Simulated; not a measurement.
# BaThO3, a composed functional: a self-consistent calculation at fixed positions

Program: an electronic-structure code (development build), plane waves with its own PAW datasets. The cell matches entry 1010407 of the Crystallography Open Database, at 1.019 times its volume per atom.

## Input

Lengths are in Å, energies in eV and positions fractional. Keys for the starting density, mixing and convergence are left out.

```yaml
crystal:
  lattice:
    - [4.507551, 0.0, 0.0]
    - [0.0, 4.507551, 0.0]
    - [0.0, 0.0, 4.507551]
  atoms:
    - { symbol: Ba, position: [0.0, 0.0, 0.0] }
    - { symbol: Th, position: [0.5, 0.5, 0.5] }
    - { symbol: O, position: [0.5, 0.5, 0.0] }
    - { symbol: O, position: [0.0, 0.5, 0.5] }
    - { symbol: O, position: [0.5, 0.0, 0.5] }
kpoints:
  mp_grid: { grid: [4, 4, 4], shift: [0.0, 0.0, 0.0] }
magnetization:
  spin_polarized: false
scf:
  occupations: { method: fermi_dirac }
  lower_state_search: "off"
hamiltonian:
  pseudopotentials: { kind: paw }
  xc: { exchange: r2scan, correlation: pbe }
basis:
  ecutwfc: 500
```

## Result

- Free energy: -20921.9456 eV per cell, -4184.3891 eV per atom (its zero depends on the PAW datasets)
- Energy extrapolated to zero smearing: -20921.9456 eV per cell
- Valence electrons: 40
- k-points at the start of the run: 10
- Spin: not polarised

Electrons near each atom are the smooth valence density's integral over a sphere (radii in Å: Ba 1.40, Th 1.40, O 0.95). The spheres may overlap, only waves up to 11 Å⁻¹ are summed, and the values aren't ionic charges.

| Atom | Electrons |
|---|---|
| Ba 1 | 7.28 |
| Th 2 | 8.90 |
| O 3 | 5.76 |
| O 4 | 5.76 |
| O 5 | 5.76 |

Long-wave Fourier components of the smooth valence density, as the integral over the cell of the density times exp(-iG·r), in electrons:

| h k l | d, Å | Re | Im |
|---|---|---|---|
| 0 0 1 | 4.508 | -6.70 | 0.00 |
| 0 1 0 | 4.508 | -6.70 | 0.00 |
| 1 0 0 | 4.508 | -6.70 | 0.00 |
| 0 1 1 | 3.187 | 3.39 | 0.00 |
| 0 1 -1 | 3.187 | 3.39 | 0.00 |
| 1 0 1 | 3.187 | 3.39 | 0.00 |
| 1 0 -1 | 3.187 | 3.39 | 0.00 |
| 1 1 0 | 3.187 | 3.39 | 0.00 |
| 1 -1 0 | 3.187 | 3.39 | 0.00 |
| 1 1 1 | 2.602 | 12.1 | 0.00 |
| 1 1 -1 | 2.602 | 12.1 | 0.00 |
| 1 -1 1 | 2.602 | 12.1 | 0.00 |
| 1 -1 -1 | 2.602 | 12.1 | 0.00 |
| 0 0 2 | 2.254 | 14.2 | 0.00 |

This state isn't known to be the ground state.
